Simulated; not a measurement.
# O2TiLi, r2SCAN: a self-consistent calculation at fixed positions

Program: an electronic-structure code (development build), plane waves with its own PAW datasets. The cell is a known structure type with other elements put in, at an estimated volume. It was generated, and needn't be a real material.

## Input

Lengths are in Å, energies in eV and positions fractional. Keys for the starting density, mixing and convergence are left out.

```yaml
crystal:
  lattice:
    - [2.88259175, 0.0, 0.0]
    - [-1.44129537, 2.49639722, 0.0]
    - [-1.44129537, 0.83213275, 4.7744496]
  atoms:
    - { symbol: O, position: [0.2417, 0.7583, 0.7251] }
    - { symbol: O, position: [0.7583, 0.2417, 0.2749] }
    - { symbol: Ti, position: [0.5, 0.5, 0.5] }
    - { symbol: Li, position: [0.0, 0.0, 0.0] }
kpoints:
  mp_grid: { grid: [7, 7, 4], shift: [0.5, 0.5, 0.5] }
magnetization:
  spin_polarized: false
scf:
  occupations: { method: methfessel_paxton, width: 0.0629 }
  lower_state_search: "off"
hamiltonian:
  pseudopotentials: { kind: paw }
  xc: r2scan
basis:
  ecutwfc: 500
```

## Result

- Free energy: -3852.5669 eV per cell, -963.1417 eV per atom (its zero depends on the PAW datasets)
- Energy extrapolated to zero smearing: -3852.5667 eV per cell
- Valence electrons: 27
- k-points at the start of the run: 56
- Spin: not polarised

Electrons near each atom are the smooth valence density's integral over a sphere (radii in Å: O 0.95, Ti 1.40, Li 1.40). The spheres may overlap, only waves up to 11 Å⁻¹ are summed, and the values aren't ionic charges.

| Atom | Electrons |
|---|---|
| O 1 | 5.86 |
| O 2 | 5.86 |
| Ti 3 | 12.14 |
| Li 4 | 3.40 |

Long-wave Fourier components of the smooth valence density, as the integral over the cell of the density times exp(-iG·r), in electrons:

| h k l | d, Å | Re | Im |
|---|---|---|---|
| 0 0 1 | 4.774 | -8.82 | 0.00 |
| 0 1 0 | 2.459 | -4.04 | 0.00 |
| 1 0 0 | 2.459 | -4.04 | 0.00 |
| 1 -1 -1 | 2.459 | -4.05 | 0.00 |
| 0 0 2 | 2.387 | 0.39 | 0.00 |
| 0 1 1 | 2.357 | 0.07 | 0.00 |
| 1 0 -1 | 2.357 | 0.07 | 0.00 |
| 1 -1 0 | 2.357 | 0.07 | 0.00 |
| 1 0 1 | 2.048 | 12.7 | 0.00 |
| 0 1 -1 | 2.048 | 12.7 | 0.00 |
| 1 -1 -2 | 2.048 | 12.7 | 0.00 |
| 0 1 2 | 1.882 | -1.55 | 0.00 |
| 1 0 -2 | 1.882 | -1.55 | 0.00 |
| 1 -1 1 | 1.882 | -1.55 | 0.00 |

This state isn't known to be the ground state.
